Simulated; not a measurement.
# Ni2Al2C2, HSE06: a self-consistent calculation at fixed positions

Program: an electronic-structure code (development build), plane waves with its own PAW datasets. The cell is a known structure type with other elements put in, at an estimated volume. It was generated, and needn't be a real material.

## Input

Lengths are in Å, energies in eV and positions fractional. Keys for the starting density, mixing and convergence are left out.

```yaml
crystal:
  lattice:
    - [0.0, 3.402237, 0.0]
    - [3.402237, 0.0, 0.0]
    - [1.701119, 1.701119, -5.855569]
  atoms:
    - { symbol: Ni, position: [0.5829, 0.5829, 0.8342] }
    - { symbol: Ni, position: [0.3329, 0.8329, 0.3342] }
    - { symbol: Al, position: [0.1686, 0.1686, 0.6628] }
    - { symbol: Al, position: [0.9186, 0.4186, 0.1628] }
    - { symbol: C, position: [0.0, 0.0, 0.0] }
    - { symbol: C, position: [0.75, 0.25, 0.5] }
kpoints:
  mp_grid: { grid: [4, 4, 2], shift: [0, 0, 0] }
magnetization:
  spin_polarized: false
scf:
  occupations: { method: fermi_dirac }
hamiltonian:
  pseudopotentials: { kind: paw }
  xc: hse06
basis:
  ecutwfc: 420
```

## Result

The hybrid ran on the mesh above. Its free energy and density were then corrected to a 6×6×3 mesh, by adding the change that a PBE run showed between the two meshes.

- Free energy: -13248.5351 eV per cell, -2208.0892 eV per atom (its zero depends on the PAW datasets)
- Valence electrons: 50
- k-points at the start of the run: 14
- Spin: not polarised

Electrons near each atom are the smooth valence density's integral over a sphere (radii in Å: Ni 1.38, Al 1.40, C 1.06). The spheres may overlap, only waves up to 11 Å⁻¹ are summed, and the values aren't ionic charges.

| Atom | Electrons |
|---|---|
| Ni 1 | 17.51 |
| Ni 2 | 17.51 |
| Al 3 | 3.09 |
| Al 4 | 3.09 |
| C 5 | 3.73 |
| C 6 | 3.73 |

Long-wave Fourier components of the smooth valence density, as its integral over the cell times exp(-iG·r), in electrons:

| h k l | d, Å | Re | Im |
|---|---|---|---|
| 0 1 1 | 3.267 | -2.89 | -15.8 |
| 1 0 1 | 3.267 | -15.8 | 2.89 |
| 0 1 0 | 3.267 | -2.89 | 15.8 |
| 1 0 0 | 3.267 | -15.8 | -2.89 |
| 0 0 2 | 2.928 | -8.97 | 22.8 |
| 0 1 2 | 2.565 | -11.0 | -14.3 |
| 0 1 -1 | 2.565 | -11.0 | 14.3 |
| 1 0 2 | 2.565 | 14.3 | -11.0 |
| 1 0 -1 | 2.565 | 14.3 | 11.0 |
| 1 1 0 | 2.225 | 14.6 | -19.8 |
| 1 1 2 | 2.225 | 14.6 | 19.8 |
| 1 -1 1 | 2.225 | 14.6 | 19.8 |
| 1 -1 -1 | 2.225 | 14.6 | -19.8 |
| 0 1 -2 | 1.929 | 14.9 | -4.60 |

This state isn't known to be the ground state.
